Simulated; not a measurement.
# B3C2Y2, r2SCANh: a self-consistent calculation at fixed positions

Program: an electronic-structure code (development build), plane waves with its own PAW datasets. The cell is strained, with displaced atoms. It was generated, and needn't be a real material.

## Input

Lengths are in Å, energies in eV and positions fractional. Keys for the starting density, mixing and convergence are left out.

```yaml
crystal:
  lattice:
    - [3.395536, -0.042918, 0.048234]
    - [1.784519, -7.001677, 0.074723]
    - [-0.051436, 0.026698, -3.56685]
  atoms:
    - { symbol: B, position: [0.041035, 0.990002, 0.989803] }
    - { symbol: C, position: [0.122462, 0.789162, 0.975732] }
    - { symbol: C, position: [0.889673, 0.21242, 0.989117] }
    - { symbol: B, position: [0.241978, 0.562063, 0.008277] }
    - { symbol: B, position: [0.766557, 0.432045, 0.996755] }
    - { symbol: "Y", position: [0.375583, 0.271715, 0.510773] }
    - { symbol: "Y", position: [0.592597, 0.741174, 0.501208] }
kpoints:
  mp_grid: { grid: [4, 2, 3], shift: [0, 0, 0] }
magnetization:
  spin_polarized: false
scf:
  occupations: { method: cold, width: 0.055 }
hamiltonian:
  pseudopotentials: { kind: paw }
  xc: r2scanh
basis:
  ecutwfc: 500
```

## Result

The hybrid ran on the mesh above. Its free energy and density were then corrected to a 6×3×5 mesh, by adding the change that an r2SCAN run showed between the two meshes.

- Free energy: -8695.5324 eV per cell, -1242.2189 eV per atom (its zero depends on the PAW datasets)
- Valence electrons: 39
- k-points at the start of the run: 14
- Spin: not polarised

Electrons near each atom are the smooth valence density's integral over a sphere (radii in Å: B 1.15, C 1.06, Y 1.40). The spheres may overlap, only waves up to 11 Å⁻¹ are summed, and the values aren't ionic charges.

| Atom | Electrons |
|---|---|
| B 1 | 3.54 |
| C 2 | 4.36 |
| C 3 | 4.21 |
| B 4 | 3.22 |
| B 5 | 3.30 |
| Y 6 | 9.07 |
| Y 7 | 9.08 |

Long-wave Fourier components of the smooth valence density, as its integral over the cell times exp(-iG·r), in electrons:

| h k l | d, Å | Re | Im |
|---|---|---|---|
| 0 1 0 | 6.978 | -2.33 | 0.12 |
| 0 0 1 | 3.566 | -1.72 | 1.17 |
| 0 2 0 | 3.489 | -13.1 | 1.34 |
| 1 1 0 | 3.317 | 0.63 | -0.87 |
| 1 0 0 | 3.279 | -3.28 | -1.48 |
| 0 1 -1 | 3.193 | 0.96 | -0.26 |
| 0 1 1 | 3.157 | 1.28 | 0.18 |
| 1 2 0 | 2.775 | 6.52 | 0.10 |
| 1 -1 0 | 2.710 | 4.49 | 0.65 |
| 0 2 -1 | 2.512 | 7.31 | 0.25 |
| 0 2 1 | 2.476 | 6.66 | -1.07 |
| 1 1 -1 | 2.467 | 9.32 | -0.25 |
| 1 0 -1 | 2.443 | 9.67 | 0.14 |
| 1 1 1 | 2.392 | 8.44 | 0.21 |

This state isn't known to be the ground state.
